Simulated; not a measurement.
# LaCu5, HSE06: a self-consistent calculation at fixed positions

Program: an electronic-structure code (development build), plane waves with its own PAW datasets. The cell is a known structure type with other elements put in, at an estimated volume. It was generated, and needn't be a real material.

## Input

Lengths are in Å, energies in eV and positions fractional. Keys for the starting density, mixing and convergence are left out.

```yaml
crystal:
  lattice:
    - [0.0, 3.62739, 3.62739]
    - [3.62739, 0.0, 3.62739]
    - [3.62739, 3.62739, 0.0]
  atoms:
    - { symbol: La, position: [0.0, 0.0, 0.0] }
    - { symbol: Cu, position: [0.625, 0.625, 0.625], spin: 1.0 }
    - { symbol: Cu, position: [0.125, 0.625, 0.625], spin: 1.0 }
    - { symbol: Cu, position: [0.625, 0.625, 0.125], spin: 1.0 }
    - { symbol: Cu, position: [0.625, 0.125, 0.625], spin: 1.0 }
    - { symbol: Cu, position: [0.25, 0.25, 0.25], spin: 1.0 }
kpoints:
  mp_grid: { grid: [3, 3, 3], shift: [0, 0, 0] }
magnetization:
  spin_polarized: true
scf:
  occupations: { method: fermi_dirac }
hamiltonian:
  pseudopotentials: { kind: paw }
  xc: hse06
basis:
  ecutwfc: 420
```

## Result

The hybrid ran on the mesh above. Its free energy and density were then corrected to a 4×4×4 mesh, by adding the change that a PBE run showed between the two meshes.

- Free energy: -39375.8666 eV per cell, -6562.6444 eV per atom (its zero depends on the PAW datasets)
- Valence electrons: 106
- k-points at the start of the run: 4
- Spin: collinear
- Total spin moment of the cell: about 1.8 μB

Electrons near each atom are the smooth valence density's integral over a sphere (radii in Å: La 1.40, Cu 1.40). The spheres may overlap, only waves up to 11 Å⁻¹ are summed, and the values aren't ionic charges. The spin moments are the program's own, from other spheres that don't overlap.

| Atom | Electrons | Spin moment, μB |
|---|---|---|
| La 1 | 8.38 | 0.20 |
| Cu 2 | 18.70 | 0.14 |
| Cu 3 | 18.70 | 0.14 |
| Cu 4 | 18.70 | 0.14 |
| Cu 5 | 18.70 | 0.14 |
| Cu 6 | 18.34 | 0.16 |

Long-wave Fourier components of the smooth valence density, as the integral over the cell of the density times exp(-iG·r), in electrons:

| h k l | d, Å | Re | Im |
|---|---|---|---|
| 0 0 1 | 4.189 | -17.0 | 6.81 |
| 0 1 0 | 4.189 | -17.0 | 6.81 |
| 1 0 0 | 4.189 | -17.0 | 6.81 |
| 1 1 1 | 4.189 | -17.0 | -6.81 |
| 0 1 1 | 3.627 | -10.5 | 0.00 |
| 1 0 1 | 3.627 | -10.5 | 0.00 |
| 1 1 0 | 3.627 | -10.5 | 0.00 |
| 0 1 -1 | 2.565 | 16.4 | 0.00 |
| 1 0 -1 | 2.565 | 16.4 | 0.00 |
| 1 1 2 | 2.565 | 16.4 | 0.00 |
| 1 2 1 | 2.565 | 16.4 | 0.00 |
| 1 -1 0 | 2.565 | 16.4 | 0.00 |
| 2 1 1 | 2.565 | 16.4 | 0.00 |
| 1 2 2 | 2.187 | 19.2 | -29.5 |

This state isn't known to be the ground state. The atoms' spin moments are those before the correction to the finer mesh.
